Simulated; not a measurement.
# Si2Os2Ho, PBE: a self-consistent calculation at fixed positions

Program: an electronic-structure code (development build), plane waves with its own PAW datasets. The cell is strained, with displaced atoms. It was generated, and needn't be a real material.

## Input

Lengths are in Å, energies in eV and positions fractional. Keys for the starting density, mixing and convergence are left out.

```yaml
crystal:
  lattice:
    - [0.043707, 4.112767, 0.055886]
    - [4.162216, 0.043707, 0.019773]
    - [2.079791, 2.012747, -4.840129]
  atoms:
    - { symbol: Si, position: [0.408577, 0.405989, 0.237151] }
    - { symbol: Si, position: [0.595728, 0.611339, 0.765801] }
    - { symbol: Os, position: [0.73379, 0.237097, 0.523009], spin: 2.0 }
    - { symbol: Os, position: [0.243957, 0.785811, 0.478796], spin: -2.0 }
    - { symbol: Ho, position: [0.01162, 0.011111, 0.982823], spin: 4.0 }
kpoints:
  mp_grid: { grid: [5, 5, 4], shift: [0.0, 0.5, 0.5] }
magnetization:
  spin_polarized: true
scf:
  occupations: { method: cold, width: 0.0617 }
hamiltonian:
  pseudopotentials: { kind: paw }
  xc: pbe
basis:
  ecutwfc: 420
```

## Result

- Free energy: -35362.7913 eV per cell, -7072.5583 eV per atom (its zero depends on the PAW datasets)
- Energy extrapolated to zero smearing: -35362.7911 eV per cell
- Valence electrons: 61
- k-points at the start of the run: 50
- Spin: collinear
- Total spin moment of the cell: about 3.7 μB

Electrons near each atom are the smooth valence density's integral over a sphere (radii in Å: Si 1.40, Os 1.40, Ho 1.40). The spheres may overlap, only waves up to 11 Å⁻¹ are summed, and the values aren't ionic charges. The spin moments are the program's own, from other spheres that don't overlap.

| Atom | Electrons | Spin moment, μB |
|---|---|---|
| Si 1 | 4.09 | 0.00 |
| Si 2 | 4.08 | 0.00 |
| Os 3 | 15.08 | 0.02 |
| Os 4 | 15.05 | 0.02 |
| Ho 5 | 18.89 | 3.68 |

Long-wave Fourier components of the smooth valence density, as its integral over the cell times exp(-iG·r), in electrons:

| h k l | d, Å | Re | Im |
|---|---|---|---|
| 0 0 1 | 4.877 | -7.77 | 2.01 |
| 0 1 0 | 3.840 | 16.0 | -1.18 |
| 1 0 0 | 3.825 | 11.7 | -1.15 |
| 0 1 1 | 3.815 | 12.8 | 0.78 |
| 1 0 1 | 3.752 | 10.8 | 0.43 |
| 1 1 1 | 2.956 | -2.54 | -0.50 |
| 1 -1 0 | 2.894 | -2.11 | -2.45 |
| 1 0 -1 | 2.584 | 15.1 | -1.97 |
| 0 1 -1 | 2.573 | 8.09 | -1.85 |
| 1 1 0 | 2.557 | 27.0 | -1.74 |
| 0 1 2 | 2.551 | 10.7 | 1.83 |
| 1 0 2 | 2.517 | 16.0 | 1.85 |
| 1 -1 -1 | 2.503 | 26.2 | 0.88 |
| 1 1 2 | 2.499 | 26.0 | 0.67 |

This state isn't known to be the ground state. An open f shell has many self-consistent states, and a run often ends in a higher one.
